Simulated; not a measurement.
# C4O4, PBE: a self-consistent calculation at fixed positions

Program: an electronic-structure code (development build), plane waves with its own PAW datasets. The cell is strained, with displaced atoms. It was generated, and needn't be a real material.

## Input

Lengths are in Å, energies in eV and positions fractional. Keys for the starting density, mixing and convergence are left out.

```yaml
crystal:
  lattice:
    - [5.72601607, -0.01764585, 0.00995272]
    - [-0.01764585, 5.68697281, 0.00685124]
    - [0.00995272, 0.00685124, 5.68955461]
  atoms:
    - { symbol: C, position: [0.96959597, 0.96335389, 0.95567871] }
    - { symbol: C, position: [0.53832508, 0.03731076, 0.45780832] }
    - { symbol: C, position: [0.4609411, 0.54404096, 0.03577387] }
    - { symbol: C, position: [0.04381491, 0.45521442, 0.5385762] }
    - { symbol: O, position: [0.05792792, 0.06423508, 0.05737765] }
    - { symbol: O, position: [0.43122591, 0.9276857, 0.56454117] }
    - { symbol: O, position: [0.5684249, 0.4262854, 0.92952378] }
    - { symbol: O, position: [0.92562321, 0.57353544, 0.4298834] }
kpoints:
  mp_grid: { grid: [3, 3, 3], shift: [0.0, 0.0, 0.5] }
magnetization:
  spin_polarized: false
scf:
  occupations: { method: fermi_dirac, width: 0.0896 }
  lower_state_search: "off"
hamiltonian:
  pseudopotentials: { kind: paw }
  xc: pbe
basis:
  ecutwfc: 420
```

## Result

- Free energy: -3263.2791 eV per cell, -407.9099 eV per atom (its zero depends on the PAW datasets)
- Energy extrapolated to zero smearing: -3263.2791 eV per cell
- Valence electrons: 40
- k-points at the start of the run: 14
- Spin: not polarised

Electrons near each atom are the smooth valence density's integral over a sphere (radii in Å: C 1.06, O 0.95). The spheres may overlap, only waves up to 11 Å⁻¹ are summed, and the values aren't ionic charges.

| Atom | Electrons |
|---|---|
| C 1 | 5.81 |
| C 2 | 5.16 |
| C 3 | 4.95 |
| C 4 | 4.68 |
| O 5 | 6.38 |
| O 6 | 6.14 |
| O 7 | 6.07 |
| O 8 | 5.97 |

Long-wave Fourier components of the smooth valence density, as its integral over the cell times exp(-iG·r), in electrons:

| h k l | d, Å | Re | Im |
|---|---|---|---|
| 1 0 0 | 5.726 | 0.08 | 0.26 |
| 0 0 1 | 5.689 | 0.11 | 0.35 |
| 0 1 0 | 5.687 | 0.29 | 0.25 |
| 1 -1 0 | 4.048 | 0.25 | -4.67 |
| 1 0 1 | 4.043 | 0.80 | -4.31 |
| 1 0 -1 | 4.029 | 0.16 | 4.41 |
| 0 1 1 | 4.027 | 0.51 | -4.77 |
| 1 1 0 | 4.022 | 0.56 | -4.64 |
| 0 1 -1 | 4.017 | -0.15 | -5.09 |
| 1 -1 1 | 3.299 | 22.1 | -0.49 |
| 1 -1 -1 | 3.297 | 22.1 | 0.52 |
| 1 1 1 | 3.291 | 22.9 | 1.86 |
| 1 1 -1 | 3.278 | 22.5 | -1.28 |
| 2 0 0 | 2.863 | 18.3 | 0.32 |

This state isn't known to be the ground state.
